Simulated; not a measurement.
# O4Ni2Na2, a composed functional: a self-consistent calculation at fixed positions

Program: an electronic-structure code (development build), plane waves with its own PAW datasets. The cell is strained, with displaced atoms. It was generated, and needn't be a real material.

## Input

Lengths are in Å, energies in eV and positions fractional. Keys for the starting density, mixing and convergence are left out.

```yaml
crystal:
  lattice:
    - [2.776227, 4.419707, 0.00126]
    - [2.775946, -1.473061, 0.015266]
    - [-0.75999, -1.460406, -5.37807]
  atoms:
    - { symbol: O, position: [0.237384, 0.517684, 0.212332] }
    - { symbol: O, position: [0.712272, 0.044949, 0.210043] }
    - { symbol: O, position: [0.243864, 0.026045, 0.798461] }
    - { symbol: O, position: [0.758495, 0.459075, 0.800969] }
    - { symbol: Ni, position: [0.999478, 0.990302, 0.980262] }
    - { symbol: Ni, position: [0.510908, 0.468009, 0.999222] }
    - { symbol: Na, position: [0.487802, 0.006832, 0.532925] }
    - { symbol: Na, position: [0.986591, 0.5347, 0.495251] }
kpoints:
  mp_grid: { grid: [4, 6, 4], shift: [0.5, 0.5, 0.5] }
magnetization:
  spin_polarized: false
scf:
  occupations: { method: fermi_dirac, width: 0.1455 }
  lower_state_search: "off"
hamiltonian:
  pseudopotentials: { kind: paw }
  xc:
    exchange: { pbe: { weight: 1.0, kappa: 1.225, mu: 0.1779 } }
    correlation: pbesol
basis:
  ecutwfc: 420
```

## Result

- Free energy: -16892.6425 eV per cell, -2111.5803 eV per atom (its zero depends on the PAW datasets)
- Energy extrapolated to zero smearing: -16892.4127 eV per cell
- Valence electrons: 78
- k-points at the start of the run: 48
- Spin: not polarised

Electrons near each atom are the smooth valence density's integral over a sphere (radii in Å: O 0.95, Ni 1.38, Na 1.40). The spheres may overlap, only waves up to 11 Å⁻¹ are summed, and the values aren't ionic charges.

| Atom | Electrons |
|---|---|
| O 1 | 5.52 |
| O 2 | 5.57 |
| O 3 | 5.60 |
| O 4 | 5.61 |
| Ni 5 | 17.84 |
| Ni 6 | 17.91 |
| Na 7 | 8.50 |
| Na 8 | 8.46 |

Long-wave Fourier components of the smooth valence density, as its integral over the cell times exp(-iG·r), in electrons:

| h k l | d, Å | Re | Im |
|---|---|---|---|
| 0 0 1 | 5.378 | 22.6 | 3.22 |
| 1 0 0 | 4.978 | -0.31 | 1.04 |
| 1 0 -1 | 4.341 | -0.29 | -0.17 |
| 1 0 1 | 3.214 | -0.24 | 2.19 |
| 0 1 0 | 3.134 | 0.36 | -3.43 |
| 1 1 0 | 2.747 | 13.5 | 3.24 |
| 0 1 1 | 2.731 | 1.11 | -0.34 |
| 1 0 -2 | 2.722 | 0.71 | -5.26 |
| 0 0 2 | 2.689 | 23.1 | 2.04 |
| 0 1 -1 | 2.684 | -0.87 | -6.80 |
| 1 1 -1 | 2.603 | 22.0 | 0.82 |
| 1 -1 0 | 2.566 | 9.11 | -6.95 |
| 2 0 -1 | 2.562 | 10.9 | -6.48 |
| 2 0 0 | 2.489 | 21.5 | -1.90 |

This state isn't known to be the ground state.
